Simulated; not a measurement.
# Mo2As4, r2SCAN: a self-consistent calculation at fixed positions

Program: an electronic-structure code (development build), plane waves with its own PAW datasets. The cell is a known structure type with other elements put in, at an estimated volume. It was generated, and needn't be a real material.

## Input

Lengths are in Å, energies in eV and positions fractional. Keys for the starting density, mixing and convergence are left out.

```yaml
crystal:
  lattice:
    - [5.46810843, 0.0, 0.0]
    - [0.0, 6.17424993, 0.0]
    - [0.0, 0.0, 2.97289014]
  atoms:
    - { symbol: Mo, position: [0.0, 0.0, 0.0] }
    - { symbol: Mo, position: [0.5, 0.5, 0.5] }
    - { symbol: As, position: [0.1763, 0.3624, 0.0] }
    - { symbol: As, position: [0.8237, 0.6376, 0.0] }
    - { symbol: As, position: [0.6763, 0.1376, 0.5] }
    - { symbol: As, position: [0.3237, 0.8624, 0.5] }
kpoints:
  mp_grid: { grid: [4, 3, 6], shift: [0.0, 0.0, 0.0] }
magnetization:
  spin_polarized: false
scf:
  occupations: { method: fermi_dirac, width: 0.0519 }
  lower_state_search: "off"
hamiltonian:
  pseudopotentials: { kind: paw }
  xc: r2scan
basis:
  ecutwfc: 500
```

## Result

- Free energy: -29392.8309 eV per cell, -4898.8051 eV per atom (its zero depends on the PAW datasets)
- Energy extrapolated to zero smearing: -29392.8105 eV per cell
- Valence electrons: 88
- k-points at the start of the run: 24
- Spin: not polarised

Electrons near each atom are the smooth valence density's integral over a sphere (radii in Å: Mo 1.40, As 1.40). The spheres may overlap, only waves up to 11 Å⁻¹ are summed, and the values aren't ionic charges.

| Atom | Electrons |
|---|---|
| Mo 1 | 13.11 |
| Mo 2 | 13.11 |
| As 3 | 14.44 |
| As 4 | 14.44 |
| As 5 | 14.44 |
| As 6 | 14.44 |

Long-wave Fourier components of the smooth valence density, as the integral over the cell of the density times exp(-iG·r), in electrons:

| h k l | d, Å | Re | Im |
|---|---|---|---|
| 1 1 0 | 4.093 | 6.28 | 0.00 |
| 1 -1 0 | 4.093 | 6.28 | 0.00 |
| 0 2 0 | 3.087 | 9.43 | 0.00 |
| 2 0 0 | 2.734 | -8.92 | 0.00 |
| 1 2 0 | 2.688 | 33.0 | 0.00 |
| 1 -2 0 | 2.688 | -33.0 | 0.00 |
| 0 1 1 | 2.679 | -10.5 | 0.00 |
| 0 1 -1 | 2.679 | -10.5 | 0.00 |
| 1 0 1 | 2.612 | 29.5 | 0.00 |
| 1 0 -1 | 2.612 | 29.5 | 0.00 |
| 2 1 0 | 2.500 | -21.3 | 0.00 |
| 2 -1 0 | 2.500 | 21.3 | 0.00 |
| 1 1 1 | 2.405 | -23.1 | 0.00 |
| 1 1 -1 | 2.405 | -23.1 | 0.00 |

This state isn't known to be the ground state.
